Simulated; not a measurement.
# NbPb2H, r2SCAN: a self-consistent calculation at fixed positions

Program: an electronic-structure code (development build), plane waves with its own PAW datasets. The cell is a known structure type with other elements put in, then strained and with its atoms displaced. It was generated, and needn't be a real material.

## Input

Lengths are in Å, energies in eV and positions fractional. Keys for the starting density, mixing and convergence are left out.

```yaml
crystal:
  lattice:
    - [3.997218, -0.045471, 0.027596]
    - [-2.037988, 3.477201, 0.013427]
    - [0.073076, -2.249633, 6.908957]
  atoms:
    - { symbol: Nb, position: [0.57184, 0.999361, 0.483499] }
    - { symbol: Pb, position: [0.241296, 0.483337, 0.705877] }
    - { symbol: Pb, position: [0.755698, 0.57584, 0.296646] }
    - { symbol: H, position: [0.992648, 0.980156, 0.962914] }
kpoints:
  mp_grid: { grid: [5, 6, 3], shift: [0.0, 0.0, 0.0] }
magnetization:
  spin_polarized: false
scf:
  occupations: { method: fermi_dirac }
  lower_state_search: "off"
hamiltonian:
  pseudopotentials: { kind: paw }
  xc: r2scan
basis:
  ecutwfc: 500
```

## Result

- Free energy: -28414.9847 eV per cell, -7103.7462 eV per atom (its zero depends on the PAW datasets)
- Energy extrapolated to zero smearing: -28414.9255 eV per cell
- Valence electrons: 42
- k-points at the start of the run: 46
- Spin: not polarised

Electrons near each atom are the smooth valence density's integral over a sphere (radii in Å: Nb 1.40, Pb 1.40, H 0.66). The spheres may overlap, only waves up to 11 Å⁻¹ are summed, and the values aren't ionic charges.

| Atom | Electrons |
|---|---|
| Nb 1 | 11.74 |
| Pb 2 | 12.14 |
| Pb 3 | 12.38 |
| H 4 | 0.50 |

Long-wave Fourier components of the smooth valence density, as its integral over the cell times exp(-iG·r), in electrons:

| h k l | d, Å | Re | Im |
|---|---|---|---|
| 0 0 1 | 6.926 | -17.1 | -0.91 |
| 0 0 2 | 3.463 | -6.03 | 2.21 |
| 1 -1 0 | 3.443 | -2.14 | 4.27 |
| 0 1 -1 | 3.398 | -6.99 | 0.67 |
| 1 0 0 | 3.390 | -5.39 | 3.49 |
| 1 -1 1 | 3.316 | -8.29 | -5.60 |
| 0 1 0 | 3.293 | -7.09 | 3.05 |
| 1 0 -1 | 3.234 | -8.62 | -4.36 |
| 1 -1 -1 | 2.893 | 18.2 | -1.18 |
| 1 0 1 | 2.886 | 20.2 | -2.01 |
| 0 1 -2 | 2.855 | 20.3 | -3.80 |
| 1 -1 2 | 2.680 | -0.96 | 2.44 |
| 0 1 1 | 2.677 | 1.81 | -1.82 |
| 1 0 -2 | 2.618 | 2.49 | 3.45 |

This state isn't known to be the ground state.
